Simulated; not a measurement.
# Pb2Tl4Zr2S8, PBE: a self-consistent calculation at fixed positions

Program: an electronic-structure code (development build), plane waves with its own PAW datasets. The cell is strained, with displaced atoms. It was generated, and needn't be a real material.

## Input

Lengths are in Å, energies in eV and positions fractional. Keys for the starting density, mixing and convergence are left out.

```yaml
crystal:
  lattice:
    - [-0.084187, 8.157258, 0.08866]
    - [7.600667, -4.15783, 0.078734]
    - [2.058492, -0.091497, -6.465571]
  atoms:
    - { symbol: Pb, position: [0.610571, 0.977178, 0.739889] }
    - { symbol: Pb, position: [0.403847, 0.99921, 0.224738] }
    - { symbol: Tl, position: [0.601914, 0.491192, 0.733731] }
    - { symbol: Tl, position: [0.124523, 0.51874, 0.738103] }
    - { symbol: Tl, position: [0.354146, 0.480033, 0.227863] }
    - { symbol: Tl, position: [0.885519, 0.508631, 0.231778] }
    - { symbol: Zr, position: [0.131514, 0.020781, 0.743816] }
    - { symbol: Zr, position: [0.894358, 0.029778, 0.200218] }
    - { symbol: S, position: [0.224827, 0.173829, 0.999833] }
    - { symbol: S, position: [0.031719, 0.776081, 0.500267] }
    - { symbol: S, position: [0.840596, 0.799331, 0.008651] }
    - { symbol: S, position: [0.9988, 0.209881, 0.459959] }
    - { symbol: S, position: [0.45269, 0.239456, 0.517362] }
    - { symbol: S, position: [0.280331, 0.815261, 0.975405] }
    - { symbol: S, position: [0.552144, 0.777478, 0.43718] }
    - { symbol: S, position: [0.747845, 0.217029, 0.070032] }
kpoints:
  mp_grid: { grid: [3, 3, 3], shift: [0.0, 0.5, 0.5] }
magnetization:
  spin_polarized: false
scf:
  occupations: { method: gaussian, width: 0.2353 }
  lower_state_search: "off"
hamiltonian:
  pseudopotentials: { kind: paw }
  xc: pbe
basis:
  ecutwfc: 420
```

## Result

- Free energy: -85185.1241 eV per cell, -5324.0703 eV per atom (its zero depends on the PAW datasets)
- Energy extrapolated to zero smearing: -85185.1240 eV per cell
- Valence electrons: 152
- k-points at the start of the run: 14
- Spin: not polarised

Electrons near each atom are the smooth valence density's integral over a sphere (radii in Å: Pb 1.40, Tl 1.40, Zr 1.40, S 1.32). The spheres may overlap, only waves up to 11 Å⁻¹ are summed, and the values aren't ionic charges.

| Atom | Electrons |
|---|---|
| Pb 1 | 11.86 |
| Pb 2 | 12.08 |
| Tl 3 | 11.22 |
| Tl 4 | 11.18 |
| Tl 5 | 11.22 |
| Tl 6 | 11.23 |
| Zr 7 | 9.97 |
| Zr 8 | 9.99 |
| S 9 | 5.50 |
| S 10 | 5.24 |
| S 11 | 5.40 |
| S 12 | 5.35 |
| S 13 | 5.31 |
| S 14 | 5.40 |
| S 15 | 5.27 |
| S 16 | 5.43 |

Long-wave Fourier components of the smooth valence density, as its integral over the cell times exp(-iG·r), in electrons:

| h k l | d, Å | Re | Im |
|---|---|---|---|
| 0 1 0 | 7.239 | 9.87 | -1.43 |
| 1 -1 0 | 7.146 | -1.05 | -0.11 |
| 1 0 0 | 7.065 | -0.82 | -4.61 |
| 0 0 1 | 6.497 | 4.57 | -3.68 |
| 0 1 1 | 5.722 | 1.55 | -0.59 |
| 1 -1 -1 | 5.247 | -4.07 | -4.47 |
| 1 0 1 | 5.100 | 5.20 | -2.72 |
| 1 0 -1 | 4.517 | 0.94 | 2.46 |
| 1 -1 1 | 4.463 | 0.38 | 2.30 |
| 0 1 -1 | 4.264 | 9.19 | 0.21 |
| 1 -2 0 | 4.178 | -3.17 | 8.15 |
| 1 1 0 | 4.129 | -4.74 | 0.46 |
| 2 -1 0 | 4.077 | -0.48 | -2.06 |
| 1 -2 -1 | 4.022 | 3.82 | -10.1 |

This state isn't known to be the ground state.
